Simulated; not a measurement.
# Sb6Nb3, a composed functional: a self-consistent calculation at fixed positions

Program: an electronic-structure code (development build), plane waves with its own PAW datasets. The cell is a crystal's, with a point defect. It was generated, and needn't be a real material.

## Input

Lengths are in Å, energies in eV and positions fractional. Keys for the starting density, mixing and convergence are left out.

```yaml
crystal:
  lattice:
    - [2.761419, 4.788561, -0.013904]
    - [-2.763175, 4.789575, -0.003683]
    - [-0.013957, -0.013865, 7.553977]
  atoms:
    - { symbol: Sb, position: [0.522513, 0.477577, 0.50638] }
    - { symbol: Nb, position: [0.490567, 0.995185, 0.857469] }
    - { symbol: Nb, position: [0.988103, 0.455729, 0.19708] }
    - { symbol: Sb, position: [0.200019, 0.170749, 0.534458] }
    - { symbol: Sb, position: [0.857014, 0.354077, 0.846788] }
    - { symbol: Nb, position: [0.63459, 0.182729, 0.176423] }
    - { symbol: Sb, position: [0.860353, 0.857016, 0.504116] }
    - { symbol: Sb, position: [0.130454, 0.679392, 0.831463] }
    - { symbol: Sb, position: [0.354569, 0.824314, 0.171636] }
kpoints:
  mp_grid: { grid: [4, 4, 3], shift: [0.5, 0.5, 0.5] }
magnetization:
  spin_polarized: false
scf:
  occupations: { method: fermi_dirac }
  lower_state_search: "off"
hamiltonian:
  pseudopotentials: { kind: paw }
  xc: { exchange: r2scan, correlation: pbesol }
basis:
  ecutwfc: 500
```

## Result

- Free energy: -52758.2597 eV per cell, -5862.0289 eV per atom (its zero depends on the PAW datasets)
- Energy extrapolated to zero smearing: -52758.1622 eV per cell
- Valence electrons: 129
- k-points at the start of the run: 24
- Spin: not polarised

Electrons near each atom are the smooth valence density's integral over a sphere (radii in Å: Sb 1.40, Nb 1.40). The spheres may overlap, only waves up to 11 Å⁻¹ are summed, and the values aren't ionic charges.

| Atom | Electrons |
|---|---|
| Sb 1 | 13.16 |
| Nb 2 | 11.24 |
| Nb 3 | 11.17 |
| Sb 4 | 13.21 |
| Sb 5 | 13.28 |
| Nb 6 | 11.21 |
| Sb 7 | 13.27 |
| Sb 8 | 13.16 |
| Sb 9 | 13.21 |

Long-wave Fourier components of the smooth valence density, as its integral over the cell times exp(-iG·r), in electrons:

| h k l | d, Å | Re | Im |
|---|---|---|---|
| 0 0 1 | 7.554 | -3.33 | 2.52 |
| 1 1 0 | 4.789 | -1.30 | -3.53 |
| 0 1 0 | 4.786 | -1.20 | -2.33 |
| 1 0 0 | 4.785 | 1.14 | -1.74 |
| 1 1 -1 | 4.051 | 0.15 | -4.59 |
| 1 0 -1 | 4.051 | -1.68 | -8.47 |
| 0 1 1 | 4.046 | -1.30 | 1.26 |
| 0 1 -1 | 4.041 | 0.35 | 3.81 |
| 1 1 1 | 4.038 | -4.72 | -8.60 |
| 1 0 1 | 4.033 | 0.82 | 8.30 |
| 0 0 2 | 3.777 | 2.00 | 0.57 |
| 1 0 -2 | 2.972 | 1.45 | -5.08 |
| 1 1 -2 | 2.971 | 5.41 | 5.50 |
| 0 1 2 | 2.967 | 1.48 | -6.92 |

This state isn't known to be the ground state.
